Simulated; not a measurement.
# Zr2Zn4, PBE: a self-consistent calculation at fixed positions

Program: an electronic-structure code (development build), plane waves with its own PAW datasets. The cell is a known structure type with other elements put in, then strained and with its atoms displaced. It was generated, and needn't be a real material.

## Input

Lengths are in Å, energies in eV and positions fractional. Keys for the starting density, mixing and convergence are left out.

```yaml
crystal:
  lattice:
    - [-0.059849, 3.609481, 3.599401]
    - [3.571406, -0.03923, 3.578783]
    - [3.577359, 3.594815, -0.045183]
  atoms:
    - { symbol: Zr, position: [0.98218, 0.01434, 0.017388] }
    - { symbol: Zr, position: [0.216556, 0.26561, 0.260301] }
    - { symbol: Zn, position: [0.631881, 0.600836, 0.605936] }
    - { symbol: Zn, position: [0.090106, 0.618161, 0.650231] }
    - { symbol: Zn, position: [0.671201, 0.563996, 0.129786] }
    - { symbol: Zn, position: [0.631664, 0.156202, 0.588793] }
kpoints:
  mp_grid: { grid: [4, 4, 4], shift: [0.5, 0.5, 0.0] }
magnetization:
  spin_polarized: false
scf:
  occupations: { method: fermi_dirac, width: 0.0191 }
  lower_state_search: "off"
hamiltonian:
  pseudopotentials: { kind: paw }
  xc: pbe
basis:
  ecutwfc: 420
```

## Result

- Free energy: -21644.1375 eV per cell, -3607.3563 eV per atom (its zero depends on the PAW datasets)
- Energy extrapolated to zero smearing: -21644.1333 eV per cell
- Valence electrons: 72
- k-points at the start of the run: 32
- Spin: not polarised

Electrons near each atom are the smooth valence density's integral over a sphere (radii in Å: Zr 1.40, Zn 1.40). The spheres may overlap, only waves up to 11 Å⁻¹ are summed, and the values aren't ionic charges.

| Atom | Electrons |
|---|---|
| Zr 1 | 10.12 |
| Zr 2 | 10.14 |
| Zn 3 | 11.70 |
| Zn 4 | 11.67 |
| Zn 5 | 11.82 |
| Zn 6 | 11.76 |

Long-wave Fourier components of the smooth valence density, as the integral over the cell of the density times exp(-iG·r), in electrons:

| h k l | d, Å | Re | Im |
|---|---|---|---|
| 1 0 0 | 4.208 | 0.14 | 10.9 |
| 0 0 1 | 4.185 | -7.59 | 3.09 |
| 0 1 0 | 4.176 | -11.5 | -0.70 |
| 1 1 1 | 4.116 | -6.84 | -6.17 |
| 1 0 1 | 3.621 | 4.89 | -1.34 |
| 1 1 0 | 3.611 | 1.70 | -1.14 |
| 0 1 1 | 3.604 | -2.16 | -0.44 |
| 1 0 -1 | 2.575 | 9.71 | -1.77 |
| 1 -1 0 | 2.574 | 7.61 | -6.35 |
| 0 1 -1 | 2.566 | 10.7 | 1.78 |
| 2 1 1 | 2.548 | 9.58 | -4.63 |
| 1 1 2 | 2.535 | 9.53 | -2.65 |
| 1 2 1 | 2.528 | 9.12 | 2.04 |
| 1 -1 -1 | 2.193 | 11.0 | 13.1 |

This state isn't known to be the ground state.
